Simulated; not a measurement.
# Pb3Yb, a composed functional: a self-consistent calculation at fixed positions

Program: an electronic-structure code (development build), plane waves with its own PAW datasets. The system is an isolated atom, molecule or cluster in a periodic box.

## Input

Lengths are in Å, energies in eV and positions fractional. Keys for the starting density, mixing and convergence are left out.

```yaml
crystal:
  lattice:
    - [12.611264, 0.0, 0.0]
    - [0.0, 11.093768, 0.0]
    - [0.0, 0.0, 12.932072]
  atoms:
    - { symbol: Pb, position: [0.329170553, 0.374197188, 0.678995226] }
    - { symbol: Pb, position: [0.351315376, 0.602299983, 0.321004774] }
    - { symbol: Yb, position: [0.421145616, 0.625802812, 0.572597645], spin: 1 }
    - { symbol: Pb, position: [0.670829447, 0.553164807, 0.561442957] }
kpoints:
  mp_grid: { grid: [1, 1, 1], shift: [0.0, 0.0, 0.0] }
magnetization:
  spin_polarized: true
scf:
  occupations: { method: fermi_dirac }
hamiltonian:
  pseudopotentials: { kind: paw }
  xc:
    exchange: { pbe: { weight: 1.0, kappa: 1.051, mu: 0.2489 } }
    correlation: lyp
basis:
  ecutwfc: 420
```

## Result

- Free energy: -49673.3905 eV per cell, -12418.3476 eV per atom (its zero depends on the PAW datasets)
- Energy extrapolated to zero smearing: -49673.1655 eV per cell
- Valence electrons: 66
- k-points at the start of the run: 1
- Spin: collinear
- Total spin moment of the cell: about 3.5 μB

Electrons near each atom are the smooth valence density's integral over a sphere (radii in Å: Pb 1.40, Yb 1.40). The spheres may overlap, only waves up to 11 Å⁻¹ are summed, and the values aren't ionic charges. The spin moments are the program's own, from other spheres that don't overlap.

| Atom | Electrons | Spin moment, μB |
|---|---|---|
| Pb 1 | 11.87 | 0.45 |
| Pb 2 | 11.86 | 0.51 |
| Yb 3 | 21.95 | 0.12 |
| Pb 4 | 11.88 | 0.37 |

Long-wave Fourier components of the smooth valence density, as its integral over the cell times exp(-iG·r), in electrons:

| h k l | d, Å | Re | Im |
|---|---|---|---|
| 0 0 1 | 12.932 | -44.9 | 15.2 |
| 1 0 0 | 12.611 | -41.2 | -21.8 |
| 0 1 0 | 11.094 | -48.7 | 19.1 |
| 1 0 1 | 9.029 | 30.8 | -1.17 |
| 1 0 -1 | 9.029 | 28.2 | 18.2 |
| 0 1 1 | 8.420 | 40.1 | -27.9 |
| 0 1 -1 | 8.420 | 27.1 | -7.10 |
| 1 1 0 | 8.330 | 32.0 | -3.14 |
| 1 -1 0 | 8.330 | 27.9 | 29.1 |
| 1 1 1 | 7.003 | -24.3 | 6.49 |
| 1 1 -1 | 7.003 | -24.0 | 14.0 |
| 1 -1 1 | 7.003 | -17.1 | -1.18 |
| 1 -1 -1 | 7.003 | -20.8 | -34.7 |
| 0 0 2 | 6.466 | 6.88 | -25.3 |

This state isn't known to be the ground state.
